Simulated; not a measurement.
# In10Co2Ho2, a composed functional: a self-consistent calculation at fixed positions

Program: an electronic-structure code (development build), plane waves with its own PAW datasets. The cell is a slab in vacuum. It was generated, and needn't be a real material.

## Input

Lengths are in Å, energies in eV and positions fractional. Keys for the starting density, mixing and convergence are left out.

```yaml
crystal:
  lattice:
    - [4.647805, 0.0, 0.0]
    - [-0.067382, -8.822672, 0.0]
    - [0.0, 0.0, 20.506368]
  atoms:
    - { symbol: In, position: [0.449561, 0.740982, 0.041958] }
    - { symbol: In, position: [0.498405, 0.023879, 0.216084] }
    - { symbol: In, position: [0.970103, 0.896714, 0.128662] }
    - { symbol: In, position: [0.962857, 0.174895, 0.314702] }
    - { symbol: In, position: [0.49219, 0.469608, 0.118804] }
    - { symbol: In, position: [0.532004, 0.746567, 0.302712] }
    - { symbol: In, position: [0.978698, 0.337343, 0.015027] }
    - { symbol: In, position: [0.996171, 0.607816, 0.203359] }
    - { symbol: Co, position: [0.007881, 0.616603, 0.073972] }
    - { symbol: Co, position: [0.988665, 0.89062, 0.258142] }
    - { symbol: In, position: [0.497469, 0.103009, 0.065157] }
    - { symbol: In, position: [0.477845, 0.38649, 0.262831] }
    - { symbol: Ho, position: [0.980165, 0.259972, 0.173831] }
    - { symbol: Ho, position: [0.949743, 0.528852, 0.358901] }
kpoints:
  mp_grid: { grid: [4, 2, 1], shift: [0.5, 0.0, 0.0] }
magnetization:
  spin_polarized: false
scf:
  occupations: { method: fermi_dirac }
  lower_state_search: "off"
hamiltonian:
  pseudopotentials: { kind: paw }
  xc: { exchange: { slater: 0.26, rpw86: 0.74 }, correlation: pbesol }
basis:
  ecutwfc: 420
```

## Result

- Free energy: -88772.7870 eV per cell, -6340.9134 eV per atom (its zero depends on the PAW datasets)
- Energy extrapolated to zero smearing: -88771.9509 eV per cell
- Valence electrons: 206
- k-points at the start of the run: 4
- Spin: not polarised

Electrons near each atom are the smooth valence density's integral over a sphere (radii in Å: In 1.40, Co 1.39, Ho 1.40). The spheres may overlap, only waves up to 11 Å⁻¹ are summed, and the values aren't ionic charges.

| Atom | Electrons |
|---|---|
| In 1 | 11.47 |
| In 2 | 11.52 |
| In 3 | 11.52 |
| In 4 | 11.44 |
| In 5 | 11.54 |
| In 6 | 11.49 |
| In 7 | 11.35 |
| In 8 | 11.56 |
| Co 9 | 16.57 |
| Co 10 | 16.48 |
| In 11 | 11.41 |
| In 12 | 11.55 |
| Ho 13 | 19.03 |
| Ho 14 | 18.92 |

Long-wave Fourier components of the smooth valence density, as its integral over the cell times exp(-iG·r), in electrons:

| h k l | d, Å | Re | Im |
|---|---|---|---|
| 0 0 1 | 20.506 | 62.0 | -148 |
| 0 0 2 | 10.253 | -42.5 | -43.7 |
| 0 1 0 | 8.823 | -20.9 | 3.91 |
| 0 1 1 | 8.104 | 0.97 | 7.32 |
| 0 1 -1 | 8.104 | -4.51 | -9.49 |
| 0 0 3 | 6.835 | 18.1 | -6.78 |
| 0 1 2 | 6.688 | -16.7 | -4.39 |
| 0 1 -2 | 6.688 | -11.1 | 9.43 |
| 0 1 3 | 5.404 | -7.82 | 35.3 |
| 0 1 -3 | 5.404 | -22.2 | -13.2 |
| 0 0 4 | 5.127 | 4.80 | -38.9 |
| 1 0 0 | 4.648 | 42.8 | 10.2 |
| 1 0 1 | 4.533 | 11.8 | -38.4 |
| 1 0 -1 | 4.533 | -7.45 | 27.8 |

This state isn't known to be the ground state.
